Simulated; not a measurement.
# Lu2Si2Au2, a composed functional: a self-consistent calculation at fixed positions

Program: an electronic-structure code (development build), plane waves with its own PAW datasets. The cell is strained, with displaced atoms. It was generated, and needn't be a real material.

## Input

Lengths are in Å, energies in eV and positions fractional. Keys for the starting density, mixing and convergence are left out.

```yaml
crystal:
  lattice:
    - [2.1166, 3.519808, 0.0613]
    - [-2.155501, 3.542268, -0.005499]
    - [0.111949, 0.053992, 7.128576]
  atoms:
    - { symbol: Lu, position: [0.991972, 0.976263, 0.993454] }
    - { symbol: Lu, position: [0.010698, 0.989659, 0.495698] }
    - { symbol: Si, position: [0.339196, 0.33847, 0.298252] }
    - { symbol: Si, position: [0.328268, 0.35707, 0.722588] }
    - { symbol: Au, position: [0.651974, 0.677585, 0.206371] }
    - { symbol: Au, position: [0.677034, 0.636652, 0.783043] }
kpoints:
  mp_grid: { grid: [5, 5, 3], shift: [0.5, 0.5, 0.0] }
magnetization:
  spin_polarized: false
scf:
  occupations: { method: fermi_dirac }
  lower_state_search: "off"
hamiltonian:
  pseudopotentials: { kind: paw }
  xc: { exchange: r2scan, correlation: pbe }
basis:
  ecutwfc: 500
```

## Result

- Free energy: -57088.4995 eV per cell, -9514.7499 eV per atom (its zero depends on the PAW datasets)
- Energy extrapolated to zero smearing: -57088.4831 eV per cell
- Valence electrons: 96
- k-points at the start of the run: 38
- Spin: not polarised

Electrons near each atom are the smooth valence density's integral over a sphere (radii in Å: Lu 1.40, Si 1.40, Au 1.40). The spheres may overlap, only waves up to 11 Å⁻¹ are summed, and the values aren't ionic charges.

| Atom | Electrons |
|---|---|
| Lu 1 | 23.03 |
| Lu 2 | 22.98 |
| Si 3 | 3.69 |
| Si 4 | 3.82 |
| Au 5 | 18.24 |
| Au 6 | 18.33 |

Long-wave Fourier components of the smooth valence density, as the integral over the cell of the density times exp(-iG·r), in electrons:

| h k l | d, Å | Re | Im |
|---|---|---|---|
| 0 0 1 | 7.125 | 6.72 | 0.68 |
| 0 1 0 | 3.672 | 21.0 | 23.9 |
| 1 0 0 | 3.636 | 22.4 | 20.0 |
| 0 0 2 | 3.563 | 11.1 | 1.38 |
| 1 1 0 | 3.531 | 24.2 | -17.3 |
| 0 1 -1 | 3.290 | -4.42 | 9.81 |
| 1 0 1 | 3.286 | -3.92 | 9.76 |
| 0 1 1 | 3.239 | -1.52 | 4.46 |
| 1 0 -1 | 3.194 | -1.59 | 5.87 |
| 1 1 1 | 3.183 | -2.18 | -1.01 |
| 1 1 -1 | 3.144 | -3.12 | -3.52 |
| 1 0 2 | 2.590 | 41.5 | -11.3 |
| 0 1 -2 | 2.582 | 39.7 | -12.1 |
| 0 1 2 | 2.533 | 42.1 | -8.57 |

This state isn't known to be the ground state.
